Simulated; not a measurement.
# Mn6V3Ga3, r2SCAN: a self-consistent calculation at fixed positions

Program: an electronic-structure code (development build), plane waves with its own PAW datasets. The cell is a slab in vacuum. It was generated, and needn't be a real material.

## Input

Lengths are in Å, energies in eV and positions fractional. Keys for the starting density, mixing and convergence are left out.

```yaml
crystal:
  lattice:
    - [4.326089, 0.0, 0.0]
    - [2.213575, -3.695546, 0.0]
    - [0.0, 0.0, 26.67705837]
  atoms:
    - { symbol: Mn, position: [0.30232, 0.324389, 0.31862584] }
    - { symbol: Mn, position: [0.635575, 0.578422, 0.45479544] }
    - { symbol: Mn, position: [0.918299, 0.926648, 0.57965809] }
    - { symbol: Mn, position: [0.917213, 0.992552, 0.38874754] }
    - { symbol: Mn, position: [0.251674, 0.33933, 0.5157564] }
    - { symbol: Mn, position: [0.591057, 0.566742, 0.64549227] }
    - { symbol: V, position: [0.598273, 0.615096, 0.35730816] }
    - { symbol: V, position: [0.940593, 0.944121, 0.47828708] }
    - { symbol: V, position: [0.300206, 0.225818, 0.61222238] }
    - { symbol: Ga, position: [0.308304, 0.289953, 0.41791182] }
    - { symbol: Ga, position: [0.576461, 0.645584, 0.55816175] }
    - { symbol: Ga, position: [0.942616, 0.926407, 0.68137417] }
kpoints:
  mp_grid: { grid: [5, 5, 1], shift: [0.0, 0.5, 0.0] }
magnetization:
  spin_polarized: false
scf:
  occupations: { method: gaussian, width: 0.0122 }
  lower_state_search: "off"
hamiltonian:
  pseudopotentials: { kind: paw }
  xc: r2scan
efield:
  axis: 3
  dipole_correction: true
basis:
  ecutwfc: 500
```

## Result

- Free energy: -43535.4529 eV per cell, -3627.9544 eV per atom (its zero depends on the PAW datasets)
- Energy extrapolated to zero smearing: -43535.4519 eV per cell
- Valence electrons: 168
- k-points at the start of the run: 13
- Spin: not polarised

Electrons near each atom are the smooth valence density's integral over a sphere (radii in Å: Mn 1.40, V 1.40, Ga 1.40). The spheres may overlap, only waves up to 11 Å⁻¹ are summed, and the values aren't ionic charges.

| Atom | Electrons |
|---|---|
| Mn 1 | 14.13 |
| Mn 2 | 14.66 |
| Mn 3 | 14.65 |
| Mn 4 | 14.66 |
| Mn 5 | 14.57 |
| Mn 6 | 14.53 |
| V 7 | 12.09 |
| V 8 | 12.30 |
| V 9 | 12.20 |
| Ga 10 | 12.36 |
| Ga 11 | 12.43 |
| Ga 12 | 11.88 |

Long-wave Fourier components of the smooth valence density, as the integral over the cell of the density times exp(-iG·r), in electrons:

| h k l | d, Å | Re | Im |
|---|---|---|---|
| 0 0 1 | 26.677 | -128 | -0.36 |
| 0 0 2 | 13.338 | 43.1 | 0.13 |
| 0 0 3 | 8.892 | 22.1 | 0.25 |
| 0 0 4 | 6.669 | -32.3 | 0.21 |
| 0 0 5 | 5.335 | 7.63 | -1.64 |
| 0 0 6 | 4.446 | 10.3 | 2.97 |
| 0 0 7 | 3.811 | -4.34 | -3.30 |
| 1 1 0 | 3.756 | 8.00 | 11.5 |
| 1 1 1 | 3.719 | -2.06 | 2.74 |
| 1 1 -1 | 3.719 | -8.41 | -16.4 |
| 1 0 0 | 3.711 | -6.07 | 2.74 |
| 0 1 0 | 3.696 | -6.65 | -1.38 |
| 1 0 1 | 3.676 | -4.85 | 2.91 |
| 1 0 -1 | 3.676 | 13.4 | -9.28 |

This state isn't known to be the ground state. Spin polarisation was switched off, and a magnetic state may lie much lower.
